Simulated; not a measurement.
# Al2Te, PBE with spin-orbit coupling: a self-consistent calculation at fixed positions

Program: an electronic-structure code (development build), plane waves with its own PAW datasets. The cell is a crystal's, with a point defect. It was generated, and needn't be a real material.

## Input

Lengths are in Å, energies in eV and positions fractional. Keys for the starting density, mixing and convergence are left out.

```yaml
crystal:
  lattice:
    - [2.227874, 3.859418, 0.000855]
    - [-2.231212, 3.861345, 3.5e-05]
    - [0.00133, 0.000833, 7.22654]
  atoms:
    - { symbol: Al, position: [0.396199, 0.302629, 0.012151] }
    - { symbol: Al, position: [0.683464, 0.693828, 0.47273] }
    - { symbol: Te, position: [0.31515, 0.361923, 0.402062] }
kpoints:
  mp_grid: { grid: [5, 5, 3], shift: [0.0, 0.5, 0.0] }
magnetization:
  noncollinear: true
  spin_orbit: true
scf:
  occupations: { method: fermi_dirac }
hamiltonian:
  pseudopotentials: { kind: paw_fr }
  xc: pbe
basis:
  ecutwfc: 420
```

## Result

- Free energy: -8055.0736 eV per cell, -2685.0245 eV per atom (its zero depends on the PAW datasets)
- Energy extrapolated to zero smearing: -8055.0391 eV per cell
- Valence electrons: 22
- k-points at the start of the run: 38
- Spin: spinor wavefunctions, with every site's spin moment under 0.01 μB

Electrons near each atom are the smooth valence density's integral over a sphere (radii in Å: Al 1.40, Te 1.40). The spheres may overlap, only waves up to 11 Å⁻¹ are summed, and the values aren't ionic charges.

| Atom | Electrons |
|---|---|
| Al 1 | 1.59 |
| Al 2 | 2.01 |
| Te 3 | 14.25 |

Long-wave Fourier components of the smooth valence density, as its integral over the cell times exp(-iG·r), in electrons:

| h k l | d, Å | Re | Im |
|---|---|---|---|
| 0 0 1 | 7.226 | -11.7 | -8.78 |
| 0 1 0 | 3.863 | -8.03 | -8.59 |
| 1 1 0 | 3.860 | -6.08 | 10.4 |
| 1 0 0 | 3.860 | -5.70 | -10.0 |
| 0 0 2 | 3.613 | 5.21 | 10.4 |
| 0 1 -1 | 3.407 | 10.1 | 1.21 |
| 0 1 1 | 3.406 | 1.00 | 9.09 |
| 1 1 1 | 3.405 | 9.45 | -3.71 |
| 1 0 1 | 3.405 | -2.31 | 9.16 |
| 1 1 -1 | 3.405 | -1.30 | -9.20 |
| 1 0 -1 | 3.404 | 8.57 | 4.27 |
| 0 1 -2 | 2.639 | -7.88 | 3.03 |
| 0 1 2 | 2.639 | 3.93 | -7.15 |
| 1 0 2 | 2.638 | 5.73 | -5.55 |

This state isn't known to be the ground state.
